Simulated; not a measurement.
# TaSe2Pb, r2SCAN: a self-consistent calculation at fixed positions

Program: an electronic-structure code (development build), plane waves with its own PAW datasets. The cell is strained, with displaced atoms. It was generated, and needn't be a real material.

## Input

Lengths are in Å, energies in eV and positions fractional. Keys for the starting density, mixing and convergence are left out.

```yaml
crystal:
  lattice:
    - [3.561798, -0.095962, -0.074835]
    - [-1.864005, 3.134276, -0.055498]
    - [-0.203402, -0.291616, 9.593567]
  atoms:
    - { symbol: Ta, position: [0.332444, 0.653729, 0.498345] }
    - { symbol: Se, position: [0.998854, 0.002444, 0.312246] }
    - { symbol: Se, position: [0.990973, 0.987256, 0.683865] }
    - { symbol: Pb, position: [0.973544, 0.9755, 0.999498] }
kpoints:
  mp_grid: { grid: [6, 6, 2], shift: [0.0, 0.5, 0.5] }
magnetization:
  spin_polarized: false
scf:
  occupations: { method: fermi_dirac, width: 0.0594 }
  lower_state_search: "off"
hamiltonian:
  pseudopotentials: { kind: paw }
  xc: r2scan
basis:
  ecutwfc: 500
```

## Result

- Free energy: -32823.9042 eV per cell, -8205.9761 eV per atom (its zero depends on the PAW datasets)
- Energy extrapolated to zero smearing: -32823.8914 eV per cell
- Valence electrons: 59
- k-points at the start of the run: 36
- Spin: not polarised

Electrons near each atom are the smooth valence density's integral over a sphere (radii in Å: Ta 1.40, Se 1.40, Pb 1.40). The spheres may overlap, only waves up to 11 Å⁻¹ are summed, and the values aren't ionic charges.

| Atom | Electrons |
|---|---|
| Ta 1 | 10.93 |
| Se 2 | 15.11 |
| Se 3 | 15.11 |
| Pb 4 | 11.90 |

Long-wave Fourier components of the smooth valence density, as the integral over the cell of the density times exp(-iG·r), in electrons:

| h k l | d, Å | Re | Im |
|---|---|---|---|
| 0 0 1 | 9.573 | -11.1 | -0.23 |
| 0 0 2 | 4.787 | 1.39 | -0.19 |
| 0 0 3 | 3.191 | 22.3 | 0.64 |
| 1 -1 0 | 3.156 | 27.3 | 6.29 |
| 0 1 0 | 3.079 | 25.8 | 7.36 |
| 1 0 0 | 3.007 | 25.9 | -3.70 |
| 1 -1 -1 | 3.004 | 1.17 | -5.70 |
| 1 -1 1 | 2.990 | 2.19 | -5.77 |
| 0 1 -1 | 2.985 | 3.36 | -4.36 |
| 1 0 -1 | 2.926 | 2.42 | 6.41 |
| 0 1 1 | 2.879 | 1.36 | -4.30 |
| 1 0 1 | 2.815 | 1.12 | 5.97 |
| 0 1 -2 | 2.666 | -11.2 | 5.47 |
| 1 -1 -2 | 2.644 | -9.26 | 5.36 |

This state isn't known to be the ground state.
